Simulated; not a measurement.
# Bi2Y2O8, r2SCAN: a self-consistent calculation at fixed positions

Program: an electronic-structure code (development build), plane waves with its own PAW datasets. The cell is a known structure type with other elements put in, at an estimated volume. It was generated, and needn't be a real material.

## Input

Lengths are in Å, energies in eV and positions fractional. Keys for the starting density, mixing and convergence are left out.

```yaml
crystal:
  lattice:
    - [4.072379, 0.0, 0.0]
    - [2.036189, -7.814884, 0.0]
    - [0.0, 0.0, -5.847077]
  atoms:
    - { symbol: Bi, position: [0.3183, 0.3634, 0.75] }
    - { symbol: Bi, position: [0.6817, 0.6366, 0.25] }
    - { symbol: "Y", position: [0.0819, 0.8362, 0.75] }
    - { symbol: "Y", position: [0.9181, 0.1638, 0.25] }
    - { symbol: O, position: [0.0, 0.0, 0.0] }
    - { symbol: O, position: [0.0, 0.0, 0.5] }
    - { symbol: O, position: [0.6105, 0.779, 0.75] }
    - { symbol: O, position: [0.3895, 0.221, 0.25] }
    - { symbol: O, position: [0.1763, 0.6474, 0.513] }
    - { symbol: O, position: [0.8237, 0.3526, 0.013] }
    - { symbol: O, position: [0.8237, 0.3526, 0.487] }
    - { symbol: O, position: [0.1763, 0.6474, 0.987] }
kpoints:
  mp_grid: { grid: [5, 3, 3], shift: [0.0, 0.5, 0.5] }
magnetization:
  spin_polarized: false
scf:
  occupations: { method: fermi_dirac }
  lower_state_search: "off"
hamiltonian:
  pseudopotentials: { kind: paw }
  xc: r2scan
basis:
  ecutwfc: 500
```

## Result

- Free energy: -37082.4009 eV per cell, -3090.2001 eV per atom (its zero depends on the PAW datasets)
- Energy extrapolated to zero smearing: -37082.1674 eV per cell
- Valence electrons: 100
- k-points at the start of the run: 16
- Spin: not polarised

Electrons near each atom are the smooth valence density's integral over a sphere (radii in Å: Bi 1.40, Y 1.40, O 0.95). The spheres may overlap, only waves up to 11 Å⁻¹ are summed, and the values aren't ionic charges.

| Atom | Electrons |
|---|---|
| Bi 1 | 12.31 |
| Bi 2 | 12.31 |
| Y 3 | 10.09 |
| Y 4 | 10.09 |
| O 5 | 5.71 |
| O 6 | 5.71 |
| O 7 | 5.60 |
| O 8 | 5.60 |
| O 9 | 5.59 |
| O 10 | 5.59 |
| O 11 | 5.59 |
| O 12 | 5.59 |

Long-wave Fourier components of the smooth valence density, as its integral over the cell times exp(-iG·r), in electrons:

| h k l | d, Å | Re | Im |
|---|---|---|---|
| 0 1 0 | 7.815 | -7.55 | 0.00 |
| 0 1 1 | 4.682 | -8.97 | 0.00 |
| 0 1 -1 | 4.682 | 8.97 | 0.00 |
| 1 0 0 | 3.941 | 15.5 | 0.00 |
| 1 1 0 | 3.941 | 15.5 | 0.00 |
| 0 2 0 | 3.907 | -14.2 | 0.00 |
| 1 0 1 | 3.268 | 16.3 | 0.00 |
| 1 0 -1 | 3.268 | -16.3 | 0.00 |
| 1 1 1 | 3.268 | -16.3 | 0.00 |
| 1 1 -1 | 3.268 | 16.3 | 0.00 |
| 0 2 1 | 3.249 | -28.8 | 0.00 |
| 0 2 -1 | 3.249 | 28.8 | 0.00 |
| 1 2 0 | 3.208 | 11.8 | 0.00 |
| 1 -1 0 | 3.208 | 11.8 | 0.00 |

This state isn't known to be the ground state.
